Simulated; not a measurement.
# Sn2Si2Na2, r2SCAN: a self-consistent calculation at fixed positions

Program: an electronic-structure code (development build), plane waves with its own PAW datasets. The cell is a known structure type with other elements put in, then strained and with its atoms displaced. It was generated, and needn't be a real material.

## Input

Lengths are in Å, energies in eV and positions fractional. Keys for the starting density, mixing and convergence are left out.

```yaml
crystal:
  lattice:
    - [4.413213, 0.05851, -0.023227]
    - [0.05851, 4.580194, 0.012489]
    - [-0.041449, 0.022287, 7.819221]
  atoms:
    - { symbol: Sn, position: [0.723723, 0.243454, 8.8e-05] }
    - { symbol: Sn, position: [0.231555, 0.761405, 0.984007] }
    - { symbol: Si, position: [0.263362, 0.243225, 0.222794] }
    - { symbol: Si, position: [0.747629, 0.78643, 0.76882] }
    - { symbol: Na, position: [0.243553, 0.265777, 0.616696] }
    - { symbol: Na, position: [0.773906, 0.741968, 0.373895] }
kpoints:
  mp_grid: { grid: [4, 4, 3], shift: [0.0, 0.0, 0.5] }
magnetization:
  spin_polarized: false
scf:
  occupations: { method: methfessel_paxton, width: 0.0304 }
  lower_state_search: "off"
hamiltonian:
  pseudopotentials: { kind: paw }
  xc: r2scan
basis:
  ecutwfc: 500
```

## Result

- Free energy: -16331.2652 eV per cell, -2721.8775 eV per atom (its zero depends on the PAW datasets)
- Energy extrapolated to zero smearing: -16331.2654 eV per cell
- Valence electrons: 54
- k-points at the start of the run: 26
- Spin: not polarised

Electrons near each atom are the smooth valence density's integral over a sphere (radii in Å: Sn 1.40, Si 1.40, Na 1.40). The spheres may overlap, only waves up to 11 Å⁻¹ are summed, and the values aren't ionic charges.

| Atom | Electrons |
|---|---|
| Sn 1 | 12.25 |
| Sn 2 | 12.24 |
| Si 3 | 3.05 |
| Si 4 | 3.08 |
| Na 5 | 8.20 |
| Na 6 | 8.19 |

Long-wave Fourier components of the smooth valence density, as its integral over the cell times exp(-iG·r), in electrons:

| h k l | d, Å | Re | Im |
|---|---|---|---|
| 0 0 1 | 7.819 | 14.2 | 0.93 |
| 0 1 0 | 4.579 | 0.74 | -0.06 |
| 1 0 0 | 4.412 | 0.69 | -0.13 |
| 0 1 1 | 3.961 | 7.14 | 0.32 |
| 0 1 -1 | 3.941 | -3.34 | -0.10 |
| 0 0 2 | 3.909 | 16.5 | 1.80 |
| 1 0 -1 | 3.860 | -8.65 | 0.56 |
| 1 0 1 | 3.825 | 5.73 | -0.11 |
| 1 1 0 | 3.219 | 0.97 | 3.56 |
| 1 -1 0 | 3.136 | -1.10 | -2.89 |
| 0 1 2 | 2.982 | -14.8 | -0.50 |
| 1 1 -1 | 2.981 | 25.2 | 0.21 |
| 1 1 1 | 2.973 | 25.2 | 2.37 |
| 0 1 -2 | 2.965 | 15.9 | -1.43 |

This state isn't known to be the ground state.
